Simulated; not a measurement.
# HgSe, a composed functional: a self-consistent calculation at fixed positions

Program: an electronic-structure code (development build), plane waves with its own PAW datasets. The cell matches entry 1011199 of the Crystallography Open Database, at 1.036 times its volume per atom.

## Input

Lengths are in Å, energies in eV and positions fractional. Keys for the starting density, mixing and convergence are left out.

```yaml
crystal:
  lattice:
    - [0.0, 3.056129, 3.056129]
    - [3.056129, 0.0, 3.056129]
    - [3.056129, 3.056129, 0.0]
  atoms:
    - { symbol: Hg, position: [0.0, 0.0, 0.0] }
    - { symbol: Se, position: [0.25, 0.25, 0.25] }
kpoints:
  mp_grid: { grid: [5, 5, 5], shift: [0.0, 0.0, 0.0] }
magnetization:
  spin_polarized: false
scf:
  occupations: { method: fermi_dirac }
  lower_state_search: "off"
hamiltonian:
  pseudopotentials: { kind: paw }
  xc: { exchange: r2scan, correlation: pbesol }
basis:
  ecutwfc: 500
```

## Result

- Free energy: -19326.6052 eV per cell, -9663.3026 eV per atom (its zero depends on the PAW datasets)
- Energy extrapolated to zero smearing: -19326.6029 eV per cell
- Valence electrons: 36
- k-points at the start of the run: 10
- Spin: not polarised

Electrons near each atom are the smooth valence density's integral over a sphere (radii in Å: Hg 1.40, Se 1.40). The spheres may overlap, only waves up to 11 Å⁻¹ are summed, and the values aren't ionic charges.

| Atom | Electrons |
|---|---|
| Hg 1 | 18.60 |
| Se 2 | 15.07 |

Long-wave Fourier components of the smooth valence density, as its integral over the cell times exp(-iG·r), in electrons:

| h k l | d, Å | Re | Im |
|---|---|---|---|
| 0 0 1 | 3.529 | 14.0 | -12.0 |
| 0 1 0 | 3.529 | 14.0 | -12.0 |
| 1 0 0 | 3.529 | 14.0 | -12.0 |
| 1 1 1 | 3.529 | 14.0 | 12.0 |
| 0 1 1 | 3.056 | 1.68 | 0.00 |
| 1 0 1 | 3.056 | 1.68 | 0.00 |
| 1 1 0 | 3.056 | 1.68 | 0.00 |
| 0 1 -1 | 2.161 | 17.1 | 0.00 |
| 1 0 -1 | 2.161 | 17.1 | 0.00 |
| 1 1 2 | 2.161 | 17.1 | 0.00 |
| 1 2 1 | 2.161 | 17.1 | 0.00 |
| 1 -1 0 | 2.161 | 17.1 | 0.00 |
| 2 1 1 | 2.161 | 17.1 | 0.00 |
| 0 1 2 | 1.843 | 6.78 | 7.11 |

This state isn't known to be the ground state.
